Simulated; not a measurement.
# BiClO4, PBE: a self-consistent calculation at fixed positions

Program: an electronic-structure code (development build), plane waves with its own PAW datasets. The cell is a known structure type with other elements put in, at an estimated volume. It was generated, and needn't be a real material.

## Input

Lengths are in Å, energies in eV and positions fractional. Keys for the starting density, mixing and convergence are left out.

```yaml
crystal:
  lattice:
    - [0.0, 3.86959, 3.86959]
    - [3.86959, 0.0, 3.86959]
    - [3.86959, 3.86959, 0.0]
  atoms:
    - { symbol: Bi, position: [0.5, 0.5, 0.5] }
    - { symbol: Cl, position: [0.0, 0.0, 0.0] }
    - { symbol: O, position: [0.127, 0.127, 0.127] }
    - { symbol: O, position: [0.619, 0.127, 0.127] }
    - { symbol: O, position: [0.127, 0.127, 0.619] }
    - { symbol: O, position: [0.127, 0.619, 0.127] }
kpoints:
  mp_grid: { grid: [4, 4, 4], shift: [0.0, 0.0, 0.0] }
magnetization:
  spin_polarized: false
scf:
  occupations: { method: fermi_dirac }
  lower_state_search: "off"
hamiltonian:
  pseudopotentials: { kind: paw }
  xc: pbe
basis:
  ecutwfc: 420
```

## Result

- Free energy: -15731.6735 eV per cell, -2621.9456 eV per atom (its zero depends on the PAW datasets)
- Energy extrapolated to zero smearing: -15731.5950 eV per cell
- Valence electrons: 46
- k-points at the start of the run: 8
- Spin: not polarised

Electrons near each atom are the smooth valence density's integral over a sphere (radii in Å: Bi 1.40, Cl 1.28, O 0.95). The spheres may overlap, only waves up to 11 Å⁻¹ are summed, and the values aren't ionic charges.

| Atom | Electrons |
|---|---|
| Bi 1 | 12.37 |
| Cl 2 | 7.39 |
| O 3 | 5.51 |
| O 4 | 5.51 |
| O 5 | 5.51 |
| O 6 | 5.51 |

Long-wave Fourier components of the smooth valence density, as its integral over the cell times exp(-iG·r), in electrons:

| h k l | d, Å | Re | Im |
|---|---|---|---|
| 0 0 1 | 4.468 | 1.20 | -7.73 |
| 0 1 0 | 4.468 | 1.20 | -7.73 |
| 1 0 0 | 4.468 | 1.20 | -7.73 |
| 1 1 1 | 4.468 | 1.20 | 7.73 |
| 0 1 1 | 3.870 | 13.3 | 0.00 |
| 1 0 1 | 3.870 | 13.3 | 0.00 |
| 1 1 0 | 3.870 | 13.3 | 0.00 |
| 1 2 1 | 2.736 | 9.57 | 0.00 |
| 2 1 1 | 2.736 | 9.57 | 0.00 |
| 0 1 -1 | 2.736 | 9.57 | 0.00 |
| 1 0 -1 | 2.736 | 9.57 | 0.00 |
| 1 1 2 | 2.736 | 9.57 | 0.00 |
| 1 -1 0 | 2.736 | 9.57 | 0.00 |
| 1 1 -1 | 2.333 | -8.90 | 5.06 |

This state isn't known to be the ground state.
